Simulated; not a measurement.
# Na2Au4, PBE: a self-consistent calculation at fixed positions

Program: an electronic-structure code (development build), plane waves with its own PAW datasets. The cell is a known structure type with other elements put in, at an estimated volume. It was generated, and needn't be a real material.

## Input

Lengths are in Å, energies in eV and positions fractional. Keys for the starting density, mixing and convergence are left out.

```yaml
crystal:
  lattice:
    - [0.0, 3.791614, 3.791614]
    - [3.791614, 0.0, 3.791614]
    - [3.791614, 3.791614, 0.0]
  atoms:
    - { symbol: Na, position: [0.0, 0.0, 0.0] }
    - { symbol: Na, position: [0.25, 0.25, 0.25] }
    - { symbol: Au, position: [0.625, 0.625, 0.625] }
    - { symbol: Au, position: [0.125, 0.625, 0.625] }
    - { symbol: Au, position: [0.625, 0.625, 0.125] }
    - { symbol: Au, position: [0.625, 0.125, 0.625] }
kpoints:
  mp_grid: { grid: [4, 4, 4], shift: [0.0, 0.0, 0.0] }
magnetization:
  spin_polarized: false
scf:
  occupations: { method: cold, width: 0.2835 }
  lower_state_search: "off"
hamiltonian:
  pseudopotentials: { kind: paw }
  xc: pbe
basis:
  ecutwfc: 420
```

## Result

- Free energy: -55571.7485 eV per cell, -9261.9581 eV per atom (its zero depends on the PAW datasets)
- Energy extrapolated to zero smearing: -55571.7331 eV per cell
- Valence electrons: 94
- k-points at the start of the run: 8
- Spin: not polarised

Electrons near each atom are the smooth valence density's integral over a sphere (radii in Å: Na 1.40, Au 1.40). The spheres may overlap, only waves up to 11 Å⁻¹ are summed, and the values aren't ionic charges.

| Atom | Electrons |
|---|---|
| Na 1 | 8.38 |
| Na 2 | 8.38 |
| Au 3 | 18.07 |
| Au 4 | 18.07 |
| Au 5 | 18.07 |
| Au 6 | 18.07 |

Long-wave Fourier components of the smooth valence density, as its integral over the cell times exp(-iG·r), in electrons:

| h k l | d, Å | Re | Im |
|---|---|---|---|
| 0 0 1 | 4.378 | -13.6 | 13.6 |
| 0 1 0 | 4.378 | -13.6 | 13.6 |
| 1 0 0 | 4.378 | -13.6 | 13.6 |
| 1 1 1 | 4.378 | -13.6 | -13.6 |
| 0 1 -1 | 2.681 | 12.6 | 0.00 |
| 1 0 -1 | 2.681 | 12.6 | 0.00 |
| 1 1 2 | 2.681 | 12.6 | 0.00 |
| 1 2 1 | 2.681 | 12.6 | 0.00 |
| 1 -1 0 | 2.681 | 12.6 | 0.00 |
| 2 1 1 | 2.681 | 12.6 | 0.00 |
| 0 1 2 | 2.286 | 18.1 | 18.1 |
| 0 2 1 | 2.286 | 18.1 | 18.1 |
| 1 0 2 | 2.286 | 18.1 | 18.1 |
| 1 1 -1 | 2.286 | 18.1 | -18.1 |

This state isn't known to be the ground state.
